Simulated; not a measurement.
# P2Sr2Ag2, r2SCAN: a self-consistent calculation at fixed positions

Program: an electronic-structure code (development build), plane waves with its own PAW datasets. The cell is a known structure type with other elements put in, at an estimated volume, with no exact symmetry. It was generated, and needn't be a real material.

## Input

Lengths are in Å, energies in eV and positions fractional. Keys for the starting density, mixing and convergence are left out.

```yaml
crystal:
  lattice:
    - [4.39212604, -0.03835369, -0.12749492]
    - [-2.22927788, 3.77407889, -0.03731048]
    - [-0.23798759, -0.21782084, 8.33174865]
  atoms:
    - { symbol: P, position: [0.3739, 0.684876, 0.237432] }
    - { symbol: P, position: [0.64667, 0.373185, 0.747188] }
    - { symbol: Sr, position: [0.012783, 0.977931, 0.023045] }
    - { symbol: Sr, position: [0.991937, 0.035164, 0.488186] }
    - { symbol: Ag, position: [0.358216, 0.696128, 0.734729] }
    - { symbol: Ag, position: [0.594707, 0.326478, 0.236657] }
kpoints:
  mp_grid: { grid: [5, 5, 2], shift: [0.5, 0.5, 0.5] }
magnetization:
  spin_polarized: false
scf:
  occupations: { method: fermi_dirac, width: 0.0538 }
  lower_state_search: "off"
hamiltonian:
  pseudopotentials: { kind: paw }
  xc: r2scan
basis:
  ecutwfc: 500
```

## Result

- Free energy: -23840.6520 eV per cell, -3973.4420 eV per atom (its zero depends on the PAW datasets)
- Energy extrapolated to zero smearing: -23840.6516 eV per cell
- Valence electrons: 68
- k-points at the start of the run: 25
- Spin: not polarised

Electrons near each atom are the smooth valence density's integral over a sphere (radii in Å: P 1.39, Sr 1.40, Ag 1.40). The spheres may overlap, only waves up to 11 Å⁻¹ are summed, and the values aren't ionic charges.

| Atom | Electrons |
|---|---|
| P 1 | 4.81 |
| P 2 | 4.59 |
| Sr 3 | 8.09 |
| Sr 4 | 8.05 |
| Ag 5 | 18.26 |
| Ag 6 | 18.41 |

Long-wave Fourier components of the smooth valence density, as the integral over the cell of the density times exp(-iG·r), in electrons:

| h k l | d, Å | Re | Im |
|---|---|---|---|
| 0 0 1 | 8.312 | 0.00 | -1.84 |
| 0 0 2 | 4.156 | -23.7 | -6.94 |
| 1 -1 0 | 3.820 | 0.68 | -1.91 |
| 1 0 0 | 3.754 | -13.1 | -3.13 |
| 0 1 0 | 3.750 | -3.09 | 0.95 |
| 1 0 -1 | 3.524 | -15.1 | -1.02 |
| 1 -1 -1 | 3.502 | 21.5 | 1.58 |
| 0 1 -1 | 3.490 | 21.2 | -0.04 |
| 1 -1 1 | 3.440 | -20.3 | -10.9 |
| 0 1 1 | 3.352 | -21.1 | -0.23 |
| 1 0 1 | 3.327 | 14.3 | 2.61 |
| 1 0 -2 | 2.899 | 29.4 | -0.44 |
| 0 1 -2 | 2.862 | 18.7 | -2.59 |
| 1 -1 -2 | 2.846 | 16.9 | 1.10 |

This state isn't known to be the ground state.
